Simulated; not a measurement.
# Sn3Rh3Er3, PBE: a self-consistent calculation at fixed positions

Program: an electronic-structure code (development build), plane waves with its own PAW datasets. The cell is strained, with displaced atoms. It was generated, and needn't be a real material.

## Input

Lengths are in Å, energies in eV and positions fractional. Keys for the starting density, mixing and convergence are left out.

```yaml
crystal:
  lattice:
    - [7.631541, -0.026137, -0.161935]
    - [-3.838406, 6.364507, -0.143578]
    - [-0.080002, -0.128096, 3.620001]
  atoms:
    - { symbol: Sn, position: [0.282535, 0.996291, 0.509747] }
    - { symbol: Sn, position: [0.711892, 0.731348, 0.540523] }
    - { symbol: Sn, position: [0.958765, 0.2468, 0.384922] }
    - { symbol: Rh, position: [0.67601, 0.337359, 0.489058] }
    - { symbol: Rh, position: [0.325299, 0.680467, 0.519798] }
    - { symbol: Er, position: [0.602444, 0.985672, 0.997331] }
    - { symbol: Er, position: [0.388417, 0.400659, 0.010291] }
    - { symbol: Er, position: [0.023843, 0.586882, 0.97203] }
    - { symbol: Rh, position: [0.990011, 0.976805, 0.036043] }
kpoints:
  mp_grid: { grid: [3, 3, 5], shift: [0.0, 0.5, 0.5] }
magnetization:
  spin_polarized: false
scf:
  occupations: { method: fermi_dirac }
  lower_state_search: "off"
hamiltonian:
  pseudopotentials: { kind: paw }
  xc: pbe
basis:
  ecutwfc: 420
```

## Result

- Free energy: -73543.9221 eV per cell, -8171.5469 eV per atom (its zero depends on the PAW datasets)
- Energy extrapolated to zero smearing: -73543.1168 eV per cell
- Valence electrons: 159
- k-points at the start of the run: 23
- Spin: not polarised

Electrons near each atom are the smooth valence density's integral over a sphere (radii in Å: Sn 1.40, Rh 1.40, Er 1.40). The spheres may overlap, only waves up to 11 Å⁻¹ are summed, and the values aren't ionic charges.

| Atom | Electrons |
|---|---|
| Sn 1 | 12.50 |
| Sn 2 | 12.52 |
| Sn 3 | 12.63 |
| Rh 4 | 16.35 |
| Rh 5 | 16.54 |
| Er 6 | 20.33 |
| Er 7 | 20.10 |
| Er 8 | 20.25 |
| Rh 9 | 16.48 |

Long-wave Fourier components of the smooth valence density, as its integral over the cell times exp(-iG·r), in electrons:

| h k l | d, Å | Re | Im |
|---|---|---|---|
| 1 -1 0 | 6.562 | -9.03 | 6.42 |
| 1 0 0 | 6.508 | -3.51 | 0.26 |
| 0 1 0 | 6.339 | -1.54 | 3.71 |
| 2 -1 0 | 3.813 | -3.94 | -9.33 |
| 1 -2 0 | 3.711 | 9.72 | 12.8 |
| 1 1 0 | 3.682 | 6.53 | 14.2 |
| 0 0 1 | 3.611 | 10.2 | -3.35 |
| 2 -2 0 | 3.281 | 23.9 | -2.81 |
| 1 0 -1 | 3.261 | 8.35 | 2.32 |
| 2 0 0 | 3.254 | 11.1 | 1.16 |
| 0 1 -1 | 3.238 | 15.5 | 3.09 |
| 0 2 0 | 3.170 | 16.7 | 6.30 |
| 1 -1 -1 | 3.165 | 4.37 | 9.65 |
| 1 -1 1 | 3.162 | 13.8 | 3.20 |

This state isn't known to be the ground state.
